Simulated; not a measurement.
# YS, LDA: a self-consistent calculation at fixed positions

Program: an electronic-structure code (development build), plane waves with its own PAW datasets. The cell is a known structure type with other elements put in, then strained and with its atoms displaced. It was generated, and needn't be a real material.

## Input

Lengths are in Å, energies in eV and positions fractional. Keys for the starting density, mixing and convergence are left out.

```yaml
crystal:
  lattice:
    - [0.015339, 2.857996, 2.849345]
    - [2.76939, 0.038998, 2.825687]
    - [2.760551, 2.825498, 0.047837]
  atoms:
    - { symbol: "Y", position: [0.952504, 0.002065, 0.109334] }
    - { symbol: S, position: [0.477606, 0.631792, 0.446139] }
kpoints:
  mp_grid: { grid: [6, 6, 6], shift: [0.5, 0.5, 0.0] }
magnetization:
  spin_polarized: false
scf:
  occupations: { method: fermi_dirac }
  lower_state_search: "off"
hamiltonian:
  pseudopotentials: { kind: paw }
  xc: lda
basis:
  ecutwfc: 420
```

## Result

- Free energy: -4618.5024 eV per cell, -2309.2512 eV per atom (its zero depends on the PAW datasets)
- Energy extrapolated to zero smearing: -4618.4792 eV per cell
- Valence electrons: 17
- k-points at the start of the run: 108
- Spin: not polarised

Electrons near each atom are the smooth valence density's integral over a sphere (radii in Å: Y 1.40, S 1.32). The spheres may overlap, only waves up to 11 Å⁻¹ are summed, and the values aren't ionic charges.

| Atom | Electrons |
|---|---|
| Y 1 | 9.11 |
| S 2 | 5.55 |

Long-wave Fourier components of the smooth valence density, as its integral over the cell times exp(-iG·r), in electrons:

| h k l | d, Å | Re | Im |
|---|---|---|---|
| 1 1 1 | 3.269 | 2.44 | -1.22 |
| 1 0 0 | 3.245 | 2.48 | 1.27 |
| 0 1 0 | 3.210 | 3.71 | 2.17 |
| 0 0 1 | 3.196 | 1.61 | -4.65 |
| 1 0 1 | 2.822 | 6.64 | -0.77 |
| 1 1 0 | 2.813 | 6.49 | -0.12 |
| 0 1 1 | 2.757 | 5.64 | -4.13 |
| 2 1 1 | 2.018 | 3.61 | -0.47 |
| 1 2 1 | 1.978 | 2.81 | -1.84 |
| 1 1 2 | 1.974 | 2.07 | -2.45 |
| 1 -1 0 | 1.970 | 3.04 | 1.48 |
| 0 1 -1 | 1.967 | 2.43 | 0.99 |
| 1 0 -1 | 1.961 | 2.24 | 2.10 |
| 2 1 2 | 1.712 | 1.17 | -1.40 |

This state isn't known to be the ground state.
